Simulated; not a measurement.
# Mo8Si4, a composed functional: a self-consistent calculation at fixed positions

Program: an electronic-structure code (development build), plane waves with its own PAW datasets. The cell is a known structure type with other elements put in, then strained and with its atoms displaced. It was generated, and needn't be a real material.

## Input

Lengths are in Å, energies in eV and positions fractional. Keys for the starting density, mixing and convergence are left out.

```yaml
crystal:
  lattice:
    - [6.257926, 0.06642, -0.045921]
    - [0.048773, 4.579551, -0.004584]
    - [-0.063036, -0.008569, 8.252769]
  atoms:
    - { symbol: Mo, position: [0.163056, 0.278202, 0.568817] }
    - { symbol: Mo, position: [0.335095, 0.766117, 0.084399] }
    - { symbol: Mo, position: [0.676706, 0.252245, 0.918696] }
    - { symbol: Mo, position: [0.819682, 0.766025, 0.415796] }
    - { symbol: Mo, position: [0.028344, 0.221253, 0.180925] }
    - { symbol: Mo, position: [0.47557, 0.776195, 0.694688] }
    - { symbol: Mo, position: [0.520441, 0.268246, 0.30864] }
    - { symbol: Mo, position: [0.961041, 0.799465, 0.77331] }
    - { symbol: Si, position: [0.737487, 0.222744, 0.599472] }
    - { symbol: Si, position: [0.798603, 0.713005, 0.111433] }
    - { symbol: Si, position: [0.24084, 0.247234, 0.907623] }
    - { symbol: Si, position: [0.283752, 0.77815, 0.409978] }
kpoints:
  mp_grid: { grid: [3, 4, 2], shift: [0.5, 0.5, 0.5] }
magnetization:
  spin_polarized: false
scf:
  occupations: { method: fermi_dirac, width: 0.0975 }
  lower_state_search: "off"
hamiltonian:
  pseudopotentials: { kind: paw }
  xc: { exchange: slater, correlation: pbe }
basis:
  ecutwfc: 420
```

## Result

- Free energy: -40737.4463 eV per cell, -3394.7872 eV per atom (its zero depends on the PAW datasets)
- Energy extrapolated to zero smearing: -40737.1753 eV per cell
- Valence electrons: 128
- k-points at the start of the run: 12
- Spin: not polarised

Electrons near each atom are the smooth valence density's integral over a sphere (radii in Å: Mo 1.40, Si 1.40). The spheres may overlap, only waves up to 11 Å⁻¹ are summed, and the values aren't ionic charges.

| Atom | Electrons |
|---|---|
| Mo 1 | 12.29 |
| Mo 2 | 12.26 |
| Mo 3 | 12.28 |
| Mo 4 | 12.35 |
| Mo 5 | 12.28 |
| Mo 6 | 12.22 |
| Mo 7 | 12.21 |
| Mo 8 | 12.19 |
| Si 9 | 3.32 |
| Si 10 | 3.22 |
| Si 11 | 3.17 |
| Si 12 | 3.24 |

Long-wave Fourier components of the smooth valence density, as its integral over the cell times exp(-iG·r), in electrons:

| h k l | d, Å | Re | Im |
|---|---|---|---|
| 0 0 1 | 8.252 | -2.38 | -0.35 |
| 1 0 0 | 6.256 | -0.23 | 1.46 |
| 1 0 -1 | 5.022 | -1.30 | -1.15 |
| 1 0 1 | 4.950 | -5.36 | 0.69 |
| 0 1 0 | 4.579 | 6.13 | -0.45 |
| 0 0 2 | 4.126 | -6.95 | -3.80 |
| 0 1 -1 | 4.007 | 14.6 | -5.03 |
| 0 1 1 | 4.001 | -11.4 | -0.09 |
| 1 1 0 | 3.733 | 1.82 | -0.64 |
| 1 -1 0 | 3.658 | 3.90 | 2.51 |
| 1 0 -2 | 3.468 | 23.8 | 2.74 |
| 1 0 2 | 3.421 | -23.8 | -6.53 |
| 1 1 -1 | 3.414 | 23.0 | -3.96 |
| 1 1 1 | 3.388 | 19.6 | -5.04 |

This state isn't known to be the ground state.
